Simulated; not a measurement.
# S4Rb4Mn2, a composed functional: a self-consistent calculation at fixed positions

Program: an electronic-structure code (development build), plane waves with its own PAW datasets. The cell is strained, with displaced atoms. It was generated, and needn't be a real material.

## Input

Lengths are in Å, energies in eV and positions fractional. Keys for the starting density, mixing and convergence are left out.

```yaml
crystal:
  lattice:
    - [-0.044666, -0.072239, 6.287538]
    - [7.243275, -0.025858, -0.050513]
    - [3.620106, 6.735322, -3.24442]
  atoms:
    - { symbol: S, position: [0.888741, 0.253091, 0.821747] }
    - { symbol: S, position: [0.083043, 0.65862, 0.206071] }
    - { symbol: S, position: [0.643222, 0.084938, 0.234629] }
    - { symbol: S, position: [0.421824, 0.925936, 0.816942] }
    - { symbol: Rb, position: [0.127344, 0.20994, 0.27037] }
    - { symbol: Rb, position: [0.843646, 0.790494, 0.705707] }
    - { symbol: Rb, position: [0.360536, 0.483394, 0.68969] }
    - { symbol: Rb, position: [0.640362, 0.496878, 0.291703] }
    - { symbol: Mn, position: [0.271854, 0.983537, 0.019989] }
    - { symbol: Mn, position: [0.744975, 0.991532, 0.98792] }
kpoints:
  mp_grid: { grid: [3, 3, 3], shift: [0.5, 0.5, 0.0] }
magnetization:
  spin_polarized: false
scf:
  occupations: { method: fermi_dirac }
  lower_state_search: "off"
hamiltonian:
  pseudopotentials: { kind: paw }
  xc: { exchange: { rpw86: 0.56, slater: 0.44 }, correlation: vwn5 }
basis:
  ecutwfc: 420
```

## Result

- Free energy: -24508.8927 eV per cell, -2450.8893 eV per atom (its zero depends on the PAW datasets)
- Energy extrapolated to zero smearing: -24508.6837 eV per cell
- Valence electrons: 90
- k-points at the start of the run: 14
- Spin: not polarised

Electrons near each atom are the smooth valence density's integral over a sphere (radii in Å: S 1.32, Rb 1.40, Mn 1.40). The spheres may overlap, only waves up to 11 Å⁻¹ are summed, and the values aren't ionic charges.

| Atom | Electrons |
|---|---|
| S 1 | 5.34 |
| S 2 | 5.24 |
| S 3 | 5.23 |
| S 4 | 5.41 |
| Rb 5 | 7.49 |
| Rb 6 | 7.46 |
| Rb 7 | 7.45 |
| Rb 8 | 7.47 |
| Mn 9 | 14.11 |
| Mn 10 | 14.54 |

Long-wave Fourier components of the smooth valence density, as its integral over the cell times exp(-iG·r), in electrons:

| h k l | d, Å | Re | Im |
|---|---|---|---|
| 0 0 1 | 6.711 | 26.2 | -2.13 |
| 0 1 0 | 6.394 | 22.5 | 0.05 |
| 0 1 1 | 6.354 | 23.4 | 3.04 |
| 1 0 -1 | 5.743 | 1.92 | 2.34 |
| 1 0 0 | 5.643 | -1.72 | 3.21 |
| 1 -1 -1 | 4.781 | -2.82 | -1.23 |
| 1 1 0 | 4.714 | -2.02 | 1.60 |
| 1 -1 -2 | 3.917 | -2.38 | 2.93 |
| 1 1 -1 | 3.898 | 4.08 | -1.86 |
| 1 -1 0 | 3.871 | 1.30 | 3.14 |
| 0 1 -1 | 3.819 | 33.7 | -0.44 |
| 1 1 1 | 3.818 | -8.17 | -2.68 |
| 0 1 2 | 3.794 | 32.0 | 5.74 |
| 1 0 -2 | 3.685 | 4.44 | -0.82 |

This state isn't known to be the ground state.
